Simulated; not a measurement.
# Cu2O4Ca4Br4, PBE: a self-consistent calculation at fixed positions

Program: an electronic-structure code (development build), plane waves with its own PAW datasets. The cell is a slab in vacuum. It was generated, and needn't be a real material.

## Input

Lengths are in Å, energies in eV and positions fractional. Keys for the starting density, mixing and convergence are left out.

```yaml
crystal:
  lattice:
    - [5.376009, 0.0, 0.0]
    - [0.017667, -8.887128, 0.0]
    - [0.0, 0.0, 20.86230274]
  atoms:
    - { symbol: Cu, position: [0.369421, 0.0834, 0.46283671] }
    - { symbol: Cu, position: [0.826225, 0.165536, 0.5981515] }
    - { symbol: O, position: [0.632351, 0.031899, 0.40494792] }
    - { symbol: O, position: [0.101546, 0.108634, 0.52619457] }
    - { symbol: O, position: [0.127512, 0.019514, 0.39966607] }
    - { symbol: O, position: [0.602639, 0.119931, 0.53020487] }
    - { symbol: Ca, position: [0.86239, 0.226453, 0.44838801] }
    - { symbol: Ca, position: [0.331443, 0.32679, 0.57215332] }
    - { symbol: Ca, position: [0.876493, 0.89395, 0.48922079] }
    - { symbol: Ca, position: [0.344191, 0.001344, 0.61625517] }
    - { symbol: Br, position: [0.849368, 0.665189, 0.38374483] }
    - { symbol: Br, position: [0.342321, 0.758338, 0.50655418] }
    - { symbol: Br, position: [0.357887, 0.381533, 0.41996363] }
    - { symbol: Br, position: [0.835524, 0.466933, 0.55187563] }
kpoints:
  mp_grid: { grid: [4, 2, 1], shift: [0.0, 0.0, 0.0] }
magnetization:
  spin_polarized: false
scf:
  occupations: { method: fermi_dirac }
hamiltonian:
  pseudopotentials: { kind: paw }
  xc: pbe
basis:
  ecutwfc: 420
```

## Result

- Free energy: -33926.0426 eV per cell, -2423.2888 eV per atom (its zero depends on the PAW datasets)
- Energy extrapolated to zero smearing: -33925.8452 eV per cell
- Valence electrons: 130
- k-points at the start of the run: 6
- Spin: not polarised

Electrons near each atom are the smooth valence density's integral over a sphere (radii in Å: Cu 1.40, O 0.95, Ca 1.40, Br 1.40). The spheres may overlap, only waves up to 11 Å⁻¹ are summed, and the values aren't ionic charges.

| Atom | Electrons |
|---|---|
| Cu 1 | 19.20 |
| Cu 2 | 18.58 |
| O 3 | 5.44 |
| O 4 | 5.65 |
| O 5 | 5.38 |
| O 6 | 5.68 |
| Ca 7 | 8.56 |
| Ca 8 | 8.41 |
| Ca 9 | 8.47 |
| Ca 10 | 8.38 |
| Br 11 | 5.89 |
| Br 12 | 6.08 |
| Br 13 | 6.02 |
| Br 14 | 6.08 |

Long-wave Fourier components of the smooth valence density, as its integral over the cell times exp(-iG·r), in electrons:

| h k l | d, Å | Re | Im |
|---|---|---|---|
| 0 0 1 | 20.862 | -115 | 3.02 |
| 0 0 2 | 10.431 | 76.9 | -4.02 |
| 0 1 0 | 8.887 | 45.0 | -39.8 |
| 0 1 1 | 8.176 | -29.9 | 37.5 |
| 0 1 -1 | 8.176 | -50.5 | 33.3 |
| 0 0 3 | 6.954 | -31.8 | 1.99 |
| 0 1 2 | 6.765 | 12.6 | -24.2 |
| 0 1 -2 | 6.765 | 43.1 | -22.8 |
| 0 1 3 | 5.477 | -0.61 | 2.55 |
| 0 1 -3 | 5.477 | -26.0 | 12.5 |
| 1 0 0 | 5.376 | -1.38 | 1.58 |
| 0 0 4 | 5.216 | -3.90 | 2.79 |
| 1 0 1 | 5.206 | -1.04 | 0.76 |
| 1 0 -1 | 5.206 | 5.00 | -1.15 |

This state isn't known to be the ground state.
